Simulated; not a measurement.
# Cs2Cl4Ag2, ωPBEh: a self-consistent calculation at fixed positions

Program: an electronic-structure code (development build), plane waves with its own PAW datasets. The cell is strained, with displaced atoms. It was generated, and needn't be a real material.

## Input

Lengths are in Å, energies in eV and positions fractional. Keys for the starting density, mixing and convergence are left out.

```yaml
crystal:
  lattice:
    - [4.248329, 0.028619, 0.013936]
    - [2.061349, -9.493694, 0.013637]
    - [-0.018115, 0.003949, -5.545637]
  atoms:
    - { symbol: Cs, position: [0.572927, 0.825699, 0.75029] }
    - { symbol: Cs, position: [0.428182, 0.165949, 0.255365] }
    - { symbol: Cl, position: [0.223567, 0.558926, 0.760304] }
    - { symbol: Cl, position: [0.791223, 0.439718, 0.250178] }
    - { symbol: Ag, position: [0.81493, 0.399966, 0.744975] }
    - { symbol: Ag, position: [0.196051, 0.600397, 0.241736] }
    - { symbol: Cl, position: [0.940145, 0.137028, 0.759499] }
    - { symbol: Cl, position: [0.083158, 0.861942, 0.245429] }
kpoints:
  mp_grid: { grid: [3, 1, 3], shift: [0, 0, 0] }
magnetization:
  spin_polarized: false
scf:
  occupations: { method: fermi_dirac }
hamiltonian:
  pseudopotentials: { kind: paw }
  xc: wpbeh
basis:
  ecutwfc: 420
```

## Result

The hybrid ran on the mesh above. Its free energy and density were then corrected to a 4×2×3 mesh, by adding the change that a PBE run showed between the two meshes.

- Free energy: -30859.5888 eV per cell, -3857.4486 eV per atom (its zero depends on the PAW datasets)
- Valence electrons: 84
- k-points at the start of the run: 5
- Spin: not polarised

Electrons near each atom are the smooth valence density's integral over a sphere (radii in Å: Cs 1.40, Cl 1.28, Ag 1.40). The spheres may overlap, only waves up to 11 Å⁻¹ are summed, and the values aren't ionic charges.

| Atom | Electrons |
|---|---|
| Cs 1 | 6.70 |
| Cs 2 | 6.69 |
| Cl 3 | 6.27 |
| Cl 4 | 6.26 |
| Ag 5 | 17.97 |
| Ag 6 | 17.98 |
| Cl 7 | 6.25 |
| Cl 8 | 6.25 |

Long-wave Fourier components of the smooth valence density, as its integral over the cell times exp(-iG·r), in electrons:

| h k l | d, Å | Re | Im |
|---|---|---|---|
| 0 1 0 | 9.507 | -25.4 | 0.20 |
| 0 0 1 | 5.545 | 1.03 | 0.00 |
| 0 1 -1 | 4.793 | -13.7 | 1.22 |
| 0 1 1 | 4.787 | 13.0 | 0.69 |
| 0 2 0 | 4.754 | 9.98 | -0.28 |
| 1 0 0 | 4.158 | 13.4 | -1.11 |
| 1 1 0 | 4.134 | 10.5 | -1.16 |
| 0 2 -1 | 3.612 | 19.4 | -1.14 |
| 0 2 1 | 3.607 | -18.8 | -1.53 |
| 1 -1 0 | 3.551 | -26.7 | 0.88 |
| 1 2 0 | 3.507 | -22.7 | 0.84 |
| 1 0 -1 | 3.336 | 24.6 | -2.01 |
| 1 1 -1 | 3.325 | -25.1 | 1.94 |
| 1 0 1 | 3.317 | -23.4 | -0.46 |

This state isn't known to be the ground state.
